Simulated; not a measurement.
# F6NaMnCs2, r2SCAN +U: a self-consistent calculation at fixed positions

Program: an electronic-structure code (development build), plane waves with its own PAW datasets. The cell is a slab in vacuum. It was generated, and needn't be a real material.

## Input

Lengths are in Å, energies in eV and positions fractional. Keys for the starting density, mixing and convergence are left out.

```yaml
crystal:
  lattice:
    - [6.166678, 0.0, 0.0]
    - [-2.947306, -5.326573, 0.0]
    - [0.0, 0.0, 14.719058]
  atoms:
    - { symbol: F, position: [0.177799, 0.25294, 0.058044] }
    - { symbol: F, position: [0.027828, 0.985891, 0.208671] }
    - { symbol: F, position: [0.589545, 0.97264, 0.204211] }
    - { symbol: F, position: [0.747627, 0.285531, 0.068072] }
    - { symbol: F, position: [0.027203, 0.417481, 0.204442] }
    - { symbol: F, position: [0.748854, 0.844872, 0.057542] }
    - { symbol: Na, position: [0.206139, 0.797024, 0.30172] }
    - { symbol: Mn, position: [0.887996, 0.120625, 0.133907] }
    - { symbol: Cs, position: [0.549253, 0.466144, 0.213197] }
    - { symbol: Cs, position: [0.193779, 0.76448, 0.047828] }
kpoints:
  mp_grid: { grid: [4, 4, 1], shift: [0.5, 0.0, 0.0] }
magnetization:
  spin_polarized: false
scf:
  occupations: { method: fermi_dirac }
  lower_state_search: "off"
hamiltonian:
  pseudopotentials: { kind: paw }
  xc: r2scan
  hubbard:
    projectors: all-electron-ortho-atomic
    sites: [{ species: Mn, l: d, u: 5.82, j: 0.63 }]
basis:
  ecutwfc: 500
```

## Result

- Free energy: -21628.0291 eV per cell, -2162.8029 eV per atom (its zero depends on the PAW datasets)
- Energy extrapolated to zero smearing: -21628.0291 eV per cell
- Valence electrons: 84
- k-points at the start of the run: 8
- Spin: not polarised

Electrons near each atom are the smooth valence density's integral over a sphere (radii in Å: F 0.96, Na 1.40, Mn 1.40, Cs 1.40). The spheres may overlap, only waves up to 11 Å⁻¹ are summed, and the values aren't ionic charges.

| Atom | Electrons |
|---|---|
| F 1 | 6.73 |
| F 2 | 6.79 |
| F 3 | 6.75 |
| F 4 | 6.75 |
| F 5 | 6.76 |
| F 6 | 6.75 |
| Na 7 | 8.13 |
| Mn 8 | 15.71 |
| Cs 9 | 6.69 |
| Cs 10 | 6.70 |

Eigenvalues of the Hubbard occupation matrices (for one spin):

- Mn 8 3d: 0.10 0.19 0.21 1.00 1.00

Long-wave Fourier components of the smooth valence density, as its integral over the cell times exp(-iG·r), in electrons:

| h k l | d, Å | Re | Im |
|---|---|---|---|
| 0 0 1 | 14.719 | 42.6 | -58.0 |
| 0 0 2 | 7.359 | -11.4 | -41.4 |
| 1 0 0 | 5.396 | 18.4 | 5.60 |
| 0 1 0 | 5.327 | 15.7 | -5.90 |
| 1 -1 0 | 5.278 | -4.00 | 15.1 |
| 1 0 1 | 5.066 | 14.2 | -2.53 |
| 1 0 -1 | 5.066 | 7.53 | 22.3 |
| 0 1 1 | 5.009 | 4.95 | -21.4 |
| 0 1 -1 | 5.009 | 12.0 | 1.10 |
| 1 -1 1 | 4.968 | 12.8 | 17.2 |
| 1 -1 -1 | 4.968 | -7.53 | 9.54 |
| 0 0 3 | 4.906 | -10.4 | -7.38 |
| 1 0 2 | 4.351 | 14.8 | -8.85 |
| 1 0 -2 | 4.351 | -16.8 | 15.2 |

This state isn't known to be the ground state.
